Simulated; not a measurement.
# K2ScF6Na, PBE: a self-consistent calculation at fixed positions

Program: an electronic-structure code (development build), plane waves with its own PAW datasets. The cell is strained, with displaced atoms. It was generated, and needn't be a real material.

## Input

Lengths are in Å, energies in eV and positions fractional. Keys for the starting density, mixing and convergence are left out.

```yaml
crystal:
  lattice:
    - [0.021727, 4.27744, 4.373597]
    - [4.314829, 0.083116, 4.312209]
    - [4.401965, 4.303189, -0.004021]
  atoms:
    - { symbol: K, position: [0.263193, 0.249759, 0.246768] }
    - { symbol: K, position: [0.729619, 0.767362, 0.751055] }
    - { symbol: Sc, position: [0.004692, 0.998213, 0.985543] }
    - { symbol: F, position: [0.762774, 0.231791, 0.246553] }
    - { symbol: F, position: [0.229184, 0.760877, 0.241612] }
    - { symbol: F, position: [0.215575, 0.778123, 0.772859] }
    - { symbol: F, position: [0.770442, 0.233607, 0.763354] }
    - { symbol: F, position: [0.246345, 0.237376, 0.73591] }
    - { symbol: F, position: [0.769071, 0.762323, 0.247473] }
    - { symbol: Na, position: [0.509173, 0.497526, 0.502741] }
kpoints:
  mp_grid: { grid: [4, 4, 4], shift: [0.5, 0.5, 0.5] }
magnetization:
  spin_polarized: false
scf:
  occupations: { method: fermi_dirac }
  lower_state_search: "off"
hamiltonian:
  pseudopotentials: { kind: paw }
  xc: pbe
basis:
  ecutwfc: 420
```

## Result

- Free energy: -11564.1308 eV per cell, -1156.4131 eV per atom (its zero depends on the PAW datasets)
- Energy extrapolated to zero smearing: -11564.1308 eV per cell
- Valence electrons: 80
- k-points at the start of the run: 32
- Spin: not polarised

Electrons near each atom are the smooth valence density's integral over a sphere (radii in Å: K 1.40, Sc 1.40, F 0.96, Na 1.40). The spheres may overlap, only waves up to 11 Å⁻¹ are summed, and the values aren't ionic charges.

| Atom | Electrons |
|---|---|
| K 1 | 7.79 |
| K 2 | 7.79 |
| Sc 3 | 10.31 |
| F 4 | 6.70 |
| F 5 | 6.71 |
| F 6 | 6.75 |
| F 7 | 6.74 |
| F 8 | 6.71 |
| F 9 | 6.71 |
| Na 10 | 8.44 |

Long-wave Fourier components of the smooth valence density, as its integral over the cell times exp(-iG·r), in electrons:

| h k l | d, Å | Re | Im |
|---|---|---|---|
| 0 0 1 | 5.024 | 2.29 | 0.70 |
| 1 1 1 | 5.020 | 6.12 | 0.95 |
| 1 0 0 | 4.984 | 3.76 | 0.28 |
| 0 1 0 | 4.891 | 5.41 | -0.14 |
| 0 1 1 | 4.346 | 15.5 | 3.26 |
| 1 1 0 | 4.344 | 15.3 | 1.26 |
| 1 0 1 | 4.247 | 15.3 | -0.14 |
| 1 0 -1 | 3.096 | 12.6 | -0.98 |
| 1 1 2 | 3.077 | 12.2 | 2.07 |
| 2 1 1 | 3.058 | 12.7 | 0.40 |
| 1 2 1 | 3.049 | 12.8 | 0.21 |
| 0 1 -1 | 3.017 | 12.1 | -0.36 |
| 1 -1 0 | 3.000 | 12.6 | -1.42 |
| 0 1 2 | 2.642 | -5.66 | 1.57 |

This state isn't known to be the ground state.
